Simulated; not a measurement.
# Ba2Bi2O6, a composed functional: a self-consistent calculation at fixed positions

Program: an electronic-structure code (development build), plane waves with its own PAW datasets. The cell is disordered. It was generated, and needn't be a real material.

## Input

Lengths are in Å, energies in eV and positions fractional. Keys for the starting density, mixing and convergence are left out.

```yaml
crystal:
  lattice:
    - [5.751881, -0.165173, -1.069161]
    - [0.65228, 6.00285, -0.259547]
    - [-0.430896, -0.301024, 5.496471]
  atoms:
    - { symbol: Ba, position: [0.475375, 0.537421, 0.445664] }
    - { symbol: Ba, position: [0.155331, 0.888968, 0.860873] }
    - { symbol: Bi, position: [0.861369, 0.253365, 0.174325] }
    - { symbol: Bi, position: [0.720928, 0.712509, 0.040964] }
    - { symbol: O, position: [0.115172, 0.343138, 0.569439] }
    - { symbol: O, position: [0.63828, 0.062835, 0.379387] }
    - { symbol: O, position: [0.453492, 0.253581, 0.961579] }
    - { symbol: O, position: [0.661989, 0.978013, 0.697257] }
    - { symbol: O, position: [0.00087, 0.342743, 0.840158] }
    - { symbol: O, position: [0.381713, 0.149643, 0.622738] }
kpoints:
  mp_grid: { grid: [3, 3, 4], shift: [0.0, 0.0, 0.5] }
magnetization:
  spin_polarized: false
scf:
  occupations: { method: gaussian, width: 0.0471 }
  lower_state_search: "off"
hamiltonian:
  pseudopotentials: { kind: paw }
  xc:
    exchange: { pbe: { weight: 1.0, kappa: 0.614, mu: 0.2289 } }
    correlation: lda
basis:
  ecutwfc: 420
```

## Result

- Free energy: -40473.4030 eV per cell, -4047.3403 eV per atom (its zero depends on the PAW datasets)
- Energy extrapolated to zero smearing: -40473.4008 eV per cell
- Valence electrons: 86
- k-points at the start of the run: 18
- Spin: not polarised

Electrons near each atom are the smooth valence density's integral over a sphere (radii in Å: Ba 1.40, Bi 1.40, O 0.95). The spheres may overlap, only waves up to 11 Å⁻¹ are summed, and the values aren't ionic charges.

| Atom | Electrons |
|---|---|
| Ba 1 | 7.40 |
| Ba 2 | 7.41 |
| Bi 3 | 12.83 |
| Bi 4 | 12.96 |
| O 5 | 5.46 |
| O 6 | 5.42 |
| O 7 | 5.44 |
| O 8 | 5.43 |
| O 9 | 5.46 |
| O 10 | 5.34 |

Long-wave Fourier components of the smooth valence density, as its integral over the cell times exp(-iG·r), in electrons:

| h k l | d, Å | Re | Im |
|---|---|---|---|
| 0 1 0 | 5.999 | 3.04 | -14.9 |
| 1 0 0 | 5.646 | -3.60 | 14.4 |
| 0 0 1 | 5.316 | 8.74 | 2.91 |
| 1 0 -1 | 4.468 | -7.12 | 10.9 |
| 1 1 0 | 4.243 | -10.2 | -3.82 |
| 0 1 -1 | 4.161 | 0.14 | 1.10 |
| 1 -1 0 | 3.991 | 0.19 | 9.09 |
| 0 1 1 | 3.818 | -2.60 | 11.7 |
| 1 1 -1 | 3.812 | 4.18 | 3.10 |
| 1 0 1 | 3.462 | 20.7 | 10.2 |
| 1 -1 -1 | 3.392 | -0.35 | -10.3 |
| 1 -1 1 | 3.023 | 8.07 | -5.47 |
| 0 2 0 | 2.999 | -13.0 | 0.78 |
| 1 1 1 | 2.974 | -2.11 | -17.9 |

This state isn't known to be the ground state.
